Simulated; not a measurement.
# F6CoSn, a composed functional: a self-consistent calculation at fixed positions

Program: an electronic-structure code (development build), plane waves with its own PAW datasets. The cell is strained, with displaced atoms. It was generated, and needn't be a real material.

## Input

Lengths are in Å, energies in eV and positions fractional. Keys for the starting density, mixing and convergence are left out.

```yaml
crystal:
  lattice:
    - [5.102512, 0.027676, 0.050151]
    - [-2.527288, 4.378079, -0.100079]
    - [0.028719, -3.00513, 4.41113]
  atoms:
    - { symbol: F, position: [0.451084, 0.227363, 0.235189] }
    - { symbol: F, position: [0.043174, 0.438797, 0.234235] }
    - { symbol: F, position: [0.77872, 0.753841, 0.269217] }
    - { symbol: F, position: [0.600739, 0.761355, 0.744012] }
    - { symbol: F, position: [0.969877, 0.529464, 0.747194] }
    - { symbol: F, position: [0.212104, 0.175394, 0.74149] }
    - { symbol: Co, position: [0.519319, 0.025524, 0.510893] }
    - { symbol: Sn, position: [0.000378, 0.971393, 0.998813] }
kpoints:
  mp_grid: { grid: [4, 5, 4], shift: [0.5, 0.5, 0.5] }
magnetization:
  spin_polarized: false
scf:
  occupations: { method: cold, width: 0.024 }
  lower_state_search: "off"
hamiltonian:
  pseudopotentials: { kind: paw }
  xc: { exchange: r2scan, correlation: pbesol }
basis:
  ecutwfc: 500
```

## Result

- Free energy: -16049.4071 eV per cell, -2006.1759 eV per atom (its zero depends on the PAW datasets)
- Energy extrapolated to zero smearing: -16049.4059 eV per cell
- Valence electrons: 73
- k-points at the start of the run: 40
- Spin: not polarised

Electrons near each atom are the smooth valence density's integral over a sphere (radii in Å: F 0.96, Co 1.39, Sn 1.40). The spheres may overlap, only waves up to 11 Å⁻¹ are summed, and the values aren't ionic charges.

| Atom | Electrons |
|---|---|
| F 1 | 6.74 |
| F 2 | 6.77 |
| F 3 | 6.68 |
| F 4 | 6.79 |
| F 5 | 6.82 |
| F 6 | 6.73 |
| Co 7 | 15.69 |
| Sn 8 | 12.92 |

Long-wave Fourier components of the smooth valence density, as the integral over the cell of the density times exp(-iG·r), in electrons:

| h k l | d, Å | Re | Im |
|---|---|---|---|
| 0 0 1 | 4.359 | -4.27 | 1.13 |
| 0 1 -1 | 4.206 | -0.71 | -0.41 |
| 1 0 0 | 4.198 | -0.33 | 3.05 |
| 1 -1 0 | 4.118 | 1.58 | -4.04 |
| 1 -1 1 | 3.705 | 16.4 | -0.79 |
| 1 0 -1 | 3.669 | 18.9 | -3.01 |
| 0 1 0 | 3.587 | 14.8 | -0.98 |
| 0 1 -2 | 2.667 | 27.6 | 0.57 |
| 1 0 1 | 2.631 | 21.5 | -1.78 |
| 1 -1 -1 | 2.579 | 21.0 | -1.31 |
| 1 1 -1 | 2.551 | 6.42 | -0.66 |
| 2 -1 0 | 2.551 | 5.85 | 1.41 |
| 1 -2 1 | 2.526 | 5.00 | 4.07 |
| 1 -1 2 | 2.282 | -8.59 | 2.34 |

This state isn't known to be the ground state. Spin polarisation was switched off, and a magnetic state may lie much lower.
